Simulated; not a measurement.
# In2Ce4Ge4, PBE: a self-consistent calculation at fixed positions

Program: an electronic-structure code (development build), plane waves with its own PAW datasets. The cell is disordered. It was generated, and needn't be a real material.

## Input

Lengths are in Å, energies in eV and positions fractional. Keys for the starting density, mixing and convergence are left out.

```yaml
crystal:
  lattice:
    - [7.58443, -0.917074, -0.128522]
    - [0.544546, 5.183023, 1.590635]
    - [-1.371826, -0.284573, 6.928606]
  atoms:
    - { symbol: In, position: [0.870869, 0.165293, 0.503082] }
    - { symbol: In, position: [0.536924, 0.565141, 0.568578] }
    - { symbol: Ce, position: [0.353281, 0.03134, 0.664585] }
    - { symbol: Ce, position: [0.589141, 0.995165, 0.162608] }
    - { symbol: Ce, position: [0.032831, 0.7041, 0.380308] }
    - { symbol: Ce, position: [0.999009, 0.211011, 0.951841] }
    - { symbol: Ge, position: [0.380998, 0.455958, 0.883419] }
    - { symbol: Ge, position: [0.835052, 0.737881, 0.762817] }
    - { symbol: Ge, position: [0.738907, 0.523609, 0.082723] }
    - { symbol: Ge, position: [0.237476, 0.739337, 0.048196] }
kpoints:
  mp_grid: { grid: [3, 4, 3], shift: [0.5, 0.0, 0.0] }
magnetization:
  spin_polarized: false
scf:
  occupations: { method: fermi_dirac }
  lower_state_search: "off"
hamiltonian:
  pseudopotentials: { kind: paw }
  xc: pbe
basis:
  ecutwfc: 420
```

## Result

- Free energy: -54679.4775 eV per cell, -5467.9478 eV per atom (its zero depends on the PAW datasets)
- Energy extrapolated to zero smearing: -54678.9688 eV per cell
- Valence electrons: 130
- k-points at the start of the run: 19
- Spin: not polarised

Electrons near each atom are the smooth valence density's integral over a sphere (radii in Å: In 1.40, Ce 1.40, Ge 1.40). The spheres may overlap, only waves up to 11 Å⁻¹ are summed, and the values aren't ionic charges.

| Atom | Electrons |
|---|---|
| In 1 | 11.56 |
| In 2 | 11.56 |
| Ce 3 | 9.38 |
| Ce 4 | 9.37 |
| Ce 5 | 9.35 |
| Ce 6 | 9.33 |
| Ge 7 | 12.97 |
| Ge 8 | 12.94 |
| Ge 9 | 12.95 |
| Ge 10 | 12.92 |

Long-wave Fourier components of the smooth valence density, as its integral over the cell times exp(-iG·r), in electrons:

| h k l | d, Å | Re | Im |
|---|---|---|---|
| 1 0 0 | 7.477 | -0.81 | 8.91 |
| 0 0 1 | 6.736 | 14.4 | 12.5 |
| 1 0 -1 | 5.609 | -8.08 | -3.90 |
| 0 1 0 | 5.303 | -13.5 | 16.4 |
| 0 1 1 | 4.726 | -10.2 | 0.36 |
| 1 0 1 | 4.561 | 1.15 | -14.0 |
| 1 1 0 | 4.384 | 13.0 | -3.97 |
| 1 -1 0 | 4.269 | 6.60 | -3.42 |
| 1 -1 -1 | 4.229 | -3.05 | -28.2 |
| 1 1 1 | 3.796 | -2.16 | -4.51 |
| 0 1 -1 | 3.768 | -13.1 | 9.39 |
| 2 0 0 | 3.738 | -5.36 | 20.2 |
| 2 0 -1 | 3.597 | 5.42 | -4.93 |
| 1 1 -1 | 3.563 | 0.85 | 4.18 |

This state isn't known to be the ground state.
